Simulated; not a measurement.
# F5Yb2, RPBE: a self-consistent calculation at fixed positions

Program: an electronic-structure code (development build), plane waves with its own PAW datasets. The system is an isolated atom, molecule or cluster in a periodic box.

## Input

Lengths are in Å, energies in eV and positions fractional. Keys for the starting density, mixing and convergence are left out.

```yaml
crystal:
  lattice:
    - [10.927119, 0.0, 0.0]
    - [0.0, 10.788043, 0.0]
    - [0.0, 0.0, 12.817613]
  atoms:
    - { symbol: F, position: [0.506906785, 0.55162828, 0.530380608] }
    - { symbol: Yb, position: [0.491188383, 0.49908065, 0.696919978], spin: 1 }
    - { symbol: F, position: [0.420347866, 0.36009888, 0.593254673] }
    - { symbol: Yb, position: [0.430490536, 0.422082538, 0.429305348], spin: 1 }
    - { symbol: F, position: [0.644484321, 0.609369742, 0.689749914] }
    - { symbol: F, position: [0.382248404, 0.535485156, 0.303080022] }
    - { symbol: F, position: [0.355515679, 0.63990112, 0.672563074] }
kpoints:
  mp_grid: { grid: [1, 1, 1], shift: [0.0, 0.0, 0.0] }
magnetization:
  spin_polarized: true
scf:
  occupations: { method: fermi_dirac }
hamiltonian:
  pseudopotentials: { kind: paw }
  xc: rpbe
basis:
  ecutwfc: 420
```

## Result

- Free energy: -31673.5230 eV per cell, -4524.7890 eV per atom (its zero depends on the PAW datasets)
- Energy extrapolated to zero smearing: -31673.3641 eV per cell
- Valence electrons: 83
- k-points at the start of the run: 1
- Spin: collinear
- Total spin moment of the cell: about 0.9 μB

Electrons near each atom are the smooth valence density's integral over a sphere (radii in Å: F 0.96, Yb 1.40). The spheres may overlap, only waves up to 11 Å⁻¹ are summed, and the values aren't ionic charges. The spin moments are the program's own, from other spheres that don't overlap.

| Atom | Electrons | Spin moment, μB |
|---|---|---|
| F 1 | 6.74 | 0.00 |
| Yb 2 | 22.17 | 0.57 |
| F 3 | 6.75 | 0.00 |
| Yb 4 | 22.14 | 0.34 |
| F 5 | 6.69 | 0.01 |
| F 6 | 6.68 | 0.01 |
| F 7 | 6.66 | 0.01 |

Long-wave Fourier components of the smooth valence density, as its integral over the cell times exp(-iG·r), in electrons:

| h k l | d, Å | Re | Im |
|---|---|---|---|
| 0 0 1 | 12.818 | -49.3 | 23.4 |
| 1 0 0 | 10.927 | -70.2 | -18.7 |
| 0 1 0 | 10.788 | -70.6 | -1.80 |
| 1 0 1 | 8.316 | 36.7 | -6.45 |
| 1 0 -1 | 8.316 | 48.4 | 33.2 |
| 0 1 1 | 8.254 | 32.1 | -11.9 |
| 0 1 -1 | 8.254 | 50.6 | 25.4 |
| 1 1 0 | 7.677 | 55.5 | 19.5 |
| 1 -1 0 | 7.677 | 65.9 | 10.6 |
| 1 1 1 | 6.586 | -18.7 | -0.93 |
| 1 1 -1 | 6.586 | -43.5 | -34.2 |
| 1 -1 1 | 6.586 | -40.6 | 13.3 |
| 1 -1 -1 | 6.586 | -41.6 | -20.5 |
| 0 0 2 | 6.409 | -8.70 | -12.2 |

This state isn't known to be the ground state.
